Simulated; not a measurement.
# La2B2Al4Ru4, r2SCAN: a self-consistent calculation at fixed positions

Program: an electronic-structure code (development build), plane waves with its own PAW datasets. The cell is strained, with displaced atoms. It was generated, and needn't be a real material.

## Input

Lengths are in Å, energies in eV and positions fractional. Keys for the starting density, mixing and convergence are left out.

```yaml
crystal:
  lattice:
    - [8.343745, 0.008181, 0.054083]
    - [0.00409, 4.187169, 0.018754]
    - [0.036359, 0.025216, 5.674783]
  atoms:
    - { symbol: La, position: [0.026533, 0.01839, 0.497928] }
    - { symbol: La, position: [0.517498, 0.935518, 0.46072] }
    - { symbol: B, position: [0.990452, 0.981734, 0.017506] }
    - { symbol: B, position: [0.503059, 0.032647, 0.996548] }
    - { symbol: Al, position: [0.256342, 0.496156, 0.259385] }
    - { symbol: Al, position: [0.755095, 0.494882, 0.221721] }
    - { symbol: Al, position: [0.25909, 0.437965, 0.740873] }
    - { symbol: Al, position: [0.748907, 0.509739, 0.704758] }
    - { symbol: Ru, position: [0.027837, 0.485551, 0.992555] }
    - { symbol: Ru, position: [0.493788, 0.466477, 0.003173] }
    - { symbol: Ru, position: [0.264218, 0.046348, 0.976016] }
    - { symbol: Ru, position: [0.750856, 0.013397, 0.041307] }
kpoints:
  mp_grid: { grid: [2, 4, 3], shift: [0.5, 0.0, 0.5] }
magnetization:
  spin_polarized: false
scf:
  occupations: { method: fermi_dirac, width: 0.0347 }
  lower_state_search: "off"
hamiltonian:
  pseudopotentials: { kind: paw }
  xc: r2scan
basis:
  ecutwfc: 500
```

## Result

- Free energy: -38571.0801 eV per cell, -3214.2567 eV per atom (its zero depends on the PAW datasets)
- Energy extrapolated to zero smearing: -38571.0750 eV per cell
- Valence electrons: 104
- k-points at the start of the run: 12
- Spin: not polarised

Electrons near each atom are the smooth valence density's integral over a sphere (radii in Å: La 1.40, B 1.15, Al 1.40, Ru 1.40). The spheres may overlap, only waves up to 11 Å⁻¹ are summed, and the values aren't ionic charges.

| Atom | Electrons |
|---|---|
| La 1 | 8.24 |
| La 2 | 8.29 |
| B 3 | 3.07 |
| B 4 | 3.55 |
| Al 5 | 2.53 |
| Al 6 | 2.71 |
| Al 7 | 2.98 |
| Al 8 | 2.08 |
| Ru 9 | 15.51 |
| Ru 10 | 15.73 |
| Ru 11 | 15.70 |
| Ru 12 | 15.64 |

Long-wave Fourier components of the smooth valence density, as its integral over the cell times exp(-iG·r), in electrons:

| h k l | d, Å | Re | Im |
|---|---|---|---|
| 1 0 0 | 8.343 | -1.74 | -3.47 |
| 0 0 1 | 5.674 | 43.3 | -3.47 |
| 1 0 1 | 4.720 | 4.25 | -0.50 |
| 1 0 -1 | 4.664 | -7.07 | -4.34 |
| 0 1 0 | 4.187 | 10.5 | -7.23 |
| 2 0 0 | 4.172 | 10.1 | -3.91 |
| 1 1 0 | 3.745 | -4.01 | 2.21 |
| 1 -1 0 | 3.739 | 2.95 | 3.21 |
| 0 1 1 | 3.384 | -5.44 | -11.4 |
| 2 0 1 | 3.382 | -6.05 | 2.07 |
| 0 1 -1 | 3.355 | -7.27 | -5.95 |
| 2 0 -1 | 3.341 | -5.34 | 1.75 |
| 1 1 1 | 3.146 | 0.49 | 5.87 |
| 1 -1 -1 | 3.126 | -3.72 | -2.17 |

This state isn't known to be the ground state.
